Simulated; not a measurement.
# Ge2UNi2, PBE: a self-consistent calculation at fixed positions

Program: an electronic-structure code (development build), plane waves with its own PAW datasets. The cell is a known structure type with other elements put in, at an estimated volume. It was generated, and needn't be a real material.

## Input

Lengths are in Å, energies in eV and positions fractional. Keys for the starting density, mixing and convergence are left out.

```yaml
crystal:
  lattice:
    - [0.0, 4.048461, 0.0]
    - [4.048461, 0.0, 0.0]
    - [2.024231, 2.024231, -4.970678]
  atoms:
    - { symbol: Ge, position: [0.376, 0.376, 0.248] }
    - { symbol: Ge, position: [0.624, 0.624, 0.752] }
    - { symbol: U, position: [0.0, 0.0, 0.0] }
    - { symbol: Ni, position: [0.75, 0.25, 0.5] }
    - { symbol: Ni, position: [0.25, 0.75, 0.5] }
kpoints:
  mp_grid: { grid: [5, 5, 4], shift: [0.0, 0.0, 0.0] }
magnetization:
  spin_polarized: false
scf:
  occupations: { method: cold, width: 0.0257 }
  lower_state_search: "off"
hamiltonian:
  pseudopotentials: { kind: paw }
  xc: pbe
basis:
  ecutwfc: 420
```

## Result

- Free energy: -34361.6406 eV per cell, -6872.3281 eV per atom (its zero depends on the PAW datasets)
- Energy extrapolated to zero smearing: -34361.6400 eV per cell
- Valence electrons: 78
- k-points at the start of the run: 33
- Spin: not polarised

Electrons near each atom are the smooth valence density's integral over a sphere (radii in Å: Ge 1.40, U 1.40, Ni 1.38). The spheres may overlap, only waves up to 11 Å⁻¹ are summed, and the values aren't ionic charges.

| Atom | Electrons |
|---|---|
| Ge 1 | 13.32 |
| Ge 2 | 13.32 |
| U 3 | 10.78 |
| Ni 4 | 17.78 |
| Ni 5 | 17.78 |

Long-wave Fourier components of the smooth valence density, as the integral over the cell of the density times exp(-iG·r), in electrons:

| h k l | d, Å | Re | Im |
|---|---|---|---|
| 0 0 1 | 4.971 | -22.3 | 0.00 |
| 0 1 1 | 3.749 | -8.03 | 0.00 |
| 1 0 1 | 3.749 | -8.03 | 0.00 |
| 0 1 0 | 3.749 | -8.03 | 0.00 |
| 1 0 0 | 3.749 | -8.03 | 0.00 |
| 1 1 1 | 2.863 | -2.93 | 0.00 |
| 1 -1 0 | 2.863 | -2.93 | 0.00 |
| 0 1 2 | 2.564 | 16.2 | 0.00 |
| 0 1 -1 | 2.564 | 16.2 | 0.00 |
| 1 0 2 | 2.564 | 16.2 | 0.00 |
| 1 0 -1 | 2.564 | 16.2 | 0.00 |
| 0 0 2 | 2.485 | 11.0 | 0.00 |
| 1 1 0 | 2.481 | 28.4 | 0.00 |
| 1 1 2 | 2.481 | 28.4 | 0.00 |

This state isn't known to be the ground state. Spin polarisation was switched off, and a magnetic state may lie much lower.
